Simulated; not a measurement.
# Fe2B8, PBE: a self-consistent calculation at fixed positions

Program: an electronic-structure code (development build), plane waves with its own PAW datasets. The cell is strained, with displaced atoms. It was generated, and needn't be a real material.

## Input

Lengths are in Å, energies in eV and positions fractional. Keys for the starting density, mixing and convergence are left out.

```yaml
crystal:
  lattice:
    - [4.52237, -0.069232, 0.014587]
    - [-0.080111, 5.246205, 0.031342]
    - [0.009555, 0.017742, 3.032358]
  atoms:
    - { symbol: Fe, position: [0.002891, 0.992624, 0.006164] }
    - { symbol: Fe, position: [0.504115, 0.499482, 0.504931] }
    - { symbol: B, position: [0.250597, 0.309973, 0.004499] }
    - { symbol: B, position: [0.745133, 0.687055, 0.996236] }
    - { symbol: B, position: [0.743936, 0.192094, 0.505002] }
    - { symbol: B, position: [0.259752, 0.810688, 0.495453] }
    - { symbol: B, position: [0.332936, 0.121018, 0.502347] }
    - { symbol: B, position: [0.651348, 0.87206, 0.51746] }
    - { symbol: B, position: [0.842213, 0.376484, 0.983347] }
    - { symbol: B, position: [0.169816, 0.636688, 0.983631] }
kpoints:
  mp_grid: { grid: [4, 4, 6], shift: [0.5, 0.5, 0.5] }
magnetization:
  spin_polarized: false
scf:
  occupations: { method: fermi_dirac }
  lower_state_search: "off"
hamiltonian:
  pseudopotentials: { kind: paw }
  xc: pbe
basis:
  ecutwfc: 420
```

## Result

- Free energy: -10209.8115 eV per cell, -1020.9811 eV per atom (its zero depends on the PAW datasets)
- Energy extrapolated to zero smearing: -10209.7548 eV per cell
- Valence electrons: 56
- k-points at the start of the run: 48
- Spin: not polarised

Electrons near each atom are the smooth valence density's integral over a sphere (radii in Å: Fe 1.40, B 1.15). The spheres may overlap, only waves up to 11 Å⁻¹ are summed, and the values aren't ionic charges.

| Atom | Electrons |
|---|---|
| Fe 1 | 17.09 |
| Fe 2 | 17.19 |
| B 3 | 3.38 |
| B 4 | 3.47 |
| B 5 | 3.39 |
| B 6 | 3.58 |
| B 7 | 3.44 |
| B 8 | 3.44 |
| B 9 | 3.36 |
| B 10 | 3.38 |

Long-wave Fourier components of the smooth valence density, as its integral over the cell times exp(-iG·r), in electrons:

| h k l | d, Å | Re | Im |
|---|---|---|---|
| 0 1 0 | 5.244 | 0.05 | 0.80 |
| 1 0 0 | 4.521 | -0.38 | -0.09 |
| 1 -1 0 | 3.477 | 22.1 | -1.17 |
| 1 1 0 | 3.373 | 22.1 | -0.38 |
| 0 0 1 | 3.032 | -0.05 | 0.40 |
| 0 1 1 | 2.639 | 16.3 | -0.27 |
| 0 2 0 | 2.622 | 17.8 | 1.09 |
| 0 1 -1 | 2.611 | 16.4 | 1.34 |
| 1 0 1 | 2.526 | 22.6 | -1.09 |
| 1 0 -1 | 2.510 | 22.9 | 0.28 |
| 1 -2 0 | 2.299 | 0.46 | -0.68 |
| 1 -1 -1 | 2.288 | 1.25 | -0.13 |
| 1 -1 1 | 2.282 | 1.05 | -0.58 |
| 1 1 1 | 2.269 | -0.95 | 0.46 |

This state isn't known to be the ground state.
